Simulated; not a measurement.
# F6MgPd, LDA: a self-consistent calculation at fixed positions

Program: an electronic-structure code (development build), plane waves with its own PAW datasets. The cell is disordered. It was generated, and needn't be a real material.

## Input

Lengths are in Å, energies in eV and positions fractional. Keys for the starting density, mixing and convergence are left out.

```yaml
crystal:
  lattice:
    - [4.905107, -1.094604, -0.357093]
    - [-0.306289, 4.302185, 0.081263]
    - [0.138154, 0.745079, 4.705747]
  atoms:
    - { symbol: F, position: [0.363585, 0.31302, 0.536201] }
    - { symbol: F, position: [0.182899, 0.799847, 0.09943] }
    - { symbol: F, position: [0.445438, 0.982668, 0.373989] }
    - { symbol: F, position: [0.813201, 0.269625, 0.007745] }
    - { symbol: F, position: [0.170055, 0.231608, 0.957416] }
    - { symbol: F, position: [0.083911, 0.938862, 0.690354] }
    - { symbol: Mg, position: [0.5841, 0.722953, 0.862211] }
    - { symbol: Pd, position: [0.897231, 0.417148, 0.490453] }
kpoints:
  mp_grid: { grid: [4, 5, 4], shift: [0.5, 0.5, 0.5] }
magnetization:
  spin_polarized: false
scf:
  occupations: { method: fermi_dirac }
  lower_state_search: "off"
hamiltonian:
  pseudopotentials: { kind: paw }
  xc: lda
basis:
  ecutwfc: 420
```

## Result

- Free energy: -13495.2462 eV per cell, -1686.9058 eV per atom (its zero depends on the PAW datasets)
- Energy extrapolated to zero smearing: -13495.0740 eV per cell
- Valence electrons: 70
- k-points at the start of the run: 40
- Spin: not polarised

Electrons near each atom are the smooth valence density's integral over a sphere (radii in Å: F 0.96, Mg 1.40, Pd 1.40). The spheres may overlap, only waves up to 11 Å⁻¹ are summed, and the values aren't ionic charges.

| Atom | Electrons |
|---|---|
| F 1 | 6.52 |
| F 2 | 6.49 |
| F 3 | 6.50 |
| F 4 | 6.57 |
| F 5 | 6.51 |
| F 6 | 6.53 |
| Mg 7 | 8.42 |
| Pd 8 | 16.65 |

Long-wave Fourier components of the smooth valence density, as its integral over the cell times exp(-iG·r), in electrons:

| h k l | d, Å | Re | Im |
|---|---|---|---|
| 1 0 0 | 4.824 | 8.22 | -2.58 |
| 0 0 1 | 4.693 | -4.82 | 5.75 |
| 0 1 0 | 4.080 | -2.23 | -8.30 |
| 1 -1 0 | 3.659 | -9.35 | -3.86 |
| 1 0 -1 | 3.412 | -0.14 | -3.77 |
| 0 1 1 | 3.352 | 5.69 | 7.11 |
| 1 0 1 | 3.318 | -3.24 | -0.87 |
| 1 -1 -1 | 3.144 | 11.7 | -6.64 |
| 0 1 -1 | 2.864 | 8.45 | 7.92 |
| 1 1 0 | 2.759 | -2.98 | -19.4 |
| 1 -1 1 | 2.682 | 4.26 | 23.8 |
| 1 1 1 | 2.479 | 13.1 | -0.39 |
| 2 0 0 | 2.412 | 2.14 | 3.12 |
| 2 -1 0 | 2.389 | -15.6 | -17.9 |

This state isn't known to be the ground state.
